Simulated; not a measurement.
# Ni2Te2, a composed functional: a self-consistent calculation at fixed positions

Program: an electronic-structure code (development build), plane waves with its own PAW datasets. The cell is a known structure type with other elements put in, at an estimated volume. It was generated, and needn't be a real material.

## Input

Lengths are in Å, energies in eV and positions fractional. Keys for the starting density, mixing and convergence are left out.

```yaml
crystal:
  lattice:
    - [3.11747649, 0.0, 0.0]
    - [0.0, 4.04333293, 0.0]
    - [0.0, 0.0, 6.87327042]
  atoms:
    - { symbol: Ni, position: [0.25, 0.75, 0.4527] }
    - { symbol: Ni, position: [0.75, 0.25, 0.5473] }
    - { symbol: Te, position: [0.25, 0.25, 0.2213] }
    - { symbol: Te, position: [0.75, 0.75, 0.7787] }
kpoints:
  mp_grid: { grid: [6, 5, 3], shift: [0.0, 0.5, 0.5] }
magnetization:
  spin_polarized: false
scf:
  occupations: { method: fermi_dirac }
  lower_state_search: "off"
hamiltonian:
  pseudopotentials: { kind: paw }
  xc: { exchange: r2scan, correlation: pbe }
basis:
  ecutwfc: 500
```

## Result

- Free energy: -25678.2064 eV per cell, -6419.5516 eV per atom (its zero depends on the PAW datasets)
- Energy extrapolated to zero smearing: -25678.1414 eV per cell
- Valence electrons: 68
- k-points at the start of the run: 24
- Spin: not polarised

Electrons near each atom are the smooth valence density's integral over a sphere (radii in Å: Ni 1.38, Te 1.40). The spheres may overlap, only waves up to 11 Å⁻¹ are summed, and the values aren't ionic charges.

| Atom | Electrons |
|---|---|
| Ni 1 | 17.62 |
| Ni 2 | 17.62 |
| Te 3 | 14.09 |
| Te 4 | 14.09 |

Long-wave Fourier components of the smooth valence density, as the integral over the cell of the density times exp(-iG·r), in electrons:

| h k l | d, Å | Re | Im |
|---|---|---|---|
| 0 0 1 | 6.873 | -27.3 | 0.00 |
| 0 1 1 | 3.485 | -12.1 | 0.00 |
| 0 1 -1 | 3.485 | 12.1 | 0.00 |
| 0 0 2 | 3.437 | 4.49 | 0.00 |
| 1 0 1 | 2.839 | -25.3 | 0.00 |
| 1 0 -1 | 2.839 | 25.3 | 0.00 |
| 0 1 2 | 2.619 | -20.0 | 0.00 |
| 0 1 -2 | 2.619 | 20.0 | 0.00 |
| 1 1 0 | 2.469 | 8.97 | 0.00 |
| 1 -1 0 | 2.469 | -8.97 | 0.00 |
| 1 1 1 | 2.324 | -25.1 | 0.00 |
| 1 1 -1 | 2.324 | -25.1 | 0.00 |
| 1 -1 1 | 2.324 | 25.1 | 0.00 |
| 1 -1 -1 | 2.324 | 25.1 | 0.00 |

This state isn't known to be the ground state. Spin polarisation was switched off, and a magnetic state may lie much lower.
